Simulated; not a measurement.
# K2Cr2S4, PBE: a self-consistent calculation at fixed positions

Program: an electronic-structure code (development build), plane waves with its own PAW datasets. The cell is a known structure type with other elements put in, then strained and with its atoms displaced. It was generated, and needn't be a real material.

## Input

Lengths are in Å, energies in eV and positions fractional. Keys for the starting density, mixing and convergence are left out.

```yaml
crystal:
  lattice:
    - [4.244197, 0.026329, 0.022598]
    - [0.029628, 4.659318, 0.048538]
    - [0.050084, 0.0956, 9.802836]
  atoms:
    - { symbol: K, position: [0.274871, 0.694442, 0.320164] }
    - { symbol: K, position: [0.735892, 0.228343, 0.66908] }
    - { symbol: Cr, position: [0.766873, 0.244126, 0.094894] }
    - { symbol: Cr, position: [0.184642, 0.759269, 0.915918] }
    - { symbol: S, position: [0.756123, 0.716597, 0.060923] }
    - { symbol: S, position: [0.257913, 0.261583, 0.942503] }
    - { symbol: S, position: [0.778694, 0.272903, 0.333105] }
    - { symbol: S, position: [0.248404, 0.742697, 0.634193] }
kpoints:
  mp_grid: { grid: [4, 4, 2], shift: [0.0, 0.5, 0.0] }
magnetization:
  spin_polarized: false
scf:
  occupations: { method: fermi_dirac }
  lower_state_search: "off"
hamiltonian:
  pseudopotentials: { kind: paw }
  xc: pbe
basis:
  ecutwfc: 420
```

## Result

- Free energy: -13441.9911 eV per cell, -1680.2489 eV per atom (its zero depends on the PAW datasets)
- Energy extrapolated to zero smearing: -13441.7630 eV per cell
- Valence electrons: 70
- k-points at the start of the run: 16
- Spin: not polarised

Electrons near each atom are the smooth valence density's integral over a sphere (radii in Å: K 1.40, Cr 1.40, S 1.32). The spheres may overlap, only waves up to 11 Å⁻¹ are summed, and the values aren't ionic charges.

| Atom | Electrons |
|---|---|
| K 1 | 7.89 |
| K 2 | 7.85 |
| Cr 3 | 13.29 |
| Cr 4 | 13.17 |
| S 5 | 5.46 |
| S 6 | 5.36 |
| S 7 | 5.23 |
| S 8 | 5.12 |

Long-wave Fourier components of the smooth valence density, as its integral over the cell times exp(-iG·r), in electrons:

| h k l | d, Å | Re | Im |
|---|---|---|---|
| 0 0 1 | 9.801 | 18.7 | -1.77 |
| 0 0 2 | 4.901 | 5.65 | -2.07 |
| 0 1 0 | 4.658 | -2.35 | -0.36 |
| 1 0 0 | 4.244 | 4.81 | 0.83 |
| 0 1 1 | 4.240 | -3.75 | 3.53 |
| 0 1 -1 | 4.175 | 5.23 | -3.32 |
| 1 0 1 | 3.909 | 13.8 | 1.83 |
| 1 0 -1 | 3.880 | -3.91 | -0.65 |
| 0 1 2 | 3.411 | -15.9 | 0.05 |
| 0 1 -2 | 3.343 | 17.5 | 3.75 |
| 0 0 3 | 3.267 | 16.8 | 3.06 |
| 1 0 2 | 3.224 | 26.8 | 0.96 |
| 1 0 -2 | 3.192 | -21.0 | -3.90 |
| 1 1 0 | 3.157 | 28.8 | 3.94 |

This state isn't known to be the ground state.
